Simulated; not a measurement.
# Au2Br6Cs2, a composed functional: a self-consistent calculation at fixed positions

Program: an electronic-structure code (development build), plane waves with its own PAW datasets. The cell is a slab in vacuum. It was generated, and needn't be a real material.

## Input

Lengths are in Å, energies in eV and positions fractional. Keys for the starting density, mixing and convergence are left out.

```yaml
crystal:
  lattice:
    - [7.934127, 0.0, 0.0]
    - [4.278974, -6.679335, 0.0]
    - [0.0, 0.0, 22.06526403]
  atoms:
    - { symbol: Au, position: [0.807211, 0.762143, 0.53143783] }
    - { symbol: Au, position: [0.485537, 0.453901, 0.38522086] }
    - { symbol: Br, position: [0.993576, 0.886848, 0.59933875] }
    - { symbol: Br, position: [0.084798, 0.666057, 0.46024329] }
    - { symbol: Br, position: [0.65204, 0.634458, 0.4625815] }
    - { symbol: Br, position: [0.510148, 0.899951, 0.5939882] }
    - { symbol: Br, position: [0.61988, 0.160925, 0.45891783] }
    - { symbol: Br, position: [0.028907, 0.350944, 0.61477914] }
    - { symbol: Cs, position: [0.486883, 0.416671, 0.59897734] }
    - { symbol: Cs, position: [0.10654, 0.153555, 0.45452582] }
kpoints:
  mp_grid: { grid: [3, 3, 1], shift: [0.0, 0.0, 0.0] }
magnetization:
  spin_polarized: false
scf:
  occupations: { method: fermi_dirac }
  lower_state_search: "off"
hamiltonian:
  pseudopotentials: { kind: paw }
  xc: { exchange: r2scan, correlation: pbesol }
efield:
  axis: 3
  dipole_correction: true
basis:
  ecutwfc: 500
```

## Result

- Free energy: -54548.5534 eV per cell, -5454.8553 eV per atom (its zero depends on the PAW datasets)
- Energy extrapolated to zero smearing: -54548.5156 eV per cell
- Valence electrons: 98
- k-points at the start of the run: 5
- Spin: not polarised

Electrons near each atom are the smooth valence density's integral over a sphere (radii in Å: Au 1.40, Br 1.40, Cs 1.40). The spheres may overlap, only waves up to 11 Å⁻¹ are summed, and the values aren't ionic charges.

| Atom | Electrons |
|---|---|
| Au 1 | 17.79 |
| Au 2 | 17.63 |
| Br 3 | 6.02 |
| Br 4 | 6.14 |
| Br 5 | 6.12 |
| Br 6 | 6.11 |
| Br 7 | 6.07 |
| Br 8 | 6.01 |
| Cs 9 | 6.68 |
| Cs 10 | 6.68 |

Long-wave Fourier components of the smooth valence density, as its integral over the cell times exp(-iG·r), in electrons:

| h k l | d, Å | Re | Im |
|---|---|---|---|
| 0 0 1 | 22.065 | -84.7 | 1.39 |
| 0 0 2 | 11.033 | 51.5 | -1.83 |
| 0 0 3 | 7.355 | -14.3 | 1.19 |
| 1 1 0 | 6.960 | 0.31 | 13.4 |
| 1 0 0 | 6.681 | -9.00 | 15.0 |
| 0 1 0 | 6.679 | -15.1 | 9.95 |
| 1 1 1 | 6.638 | 5.57 | -24.9 |
| 1 1 -1 | 6.638 | 0.74 | 1.46 |
| 1 0 1 | 6.394 | 2.29 | -3.55 |
| 1 0 -1 | 6.394 | 8.51 | -26.7 |
| 0 1 1 | 6.393 | 4.69 | -1.24 |
| 0 1 -1 | 6.393 | 16.8 | -21.6 |
| 1 1 2 | 5.887 | -14.1 | 27.7 |
| 1 1 -2 | 5.887 | -8.88 | -12.9 |

This state isn't known to be the ground state.
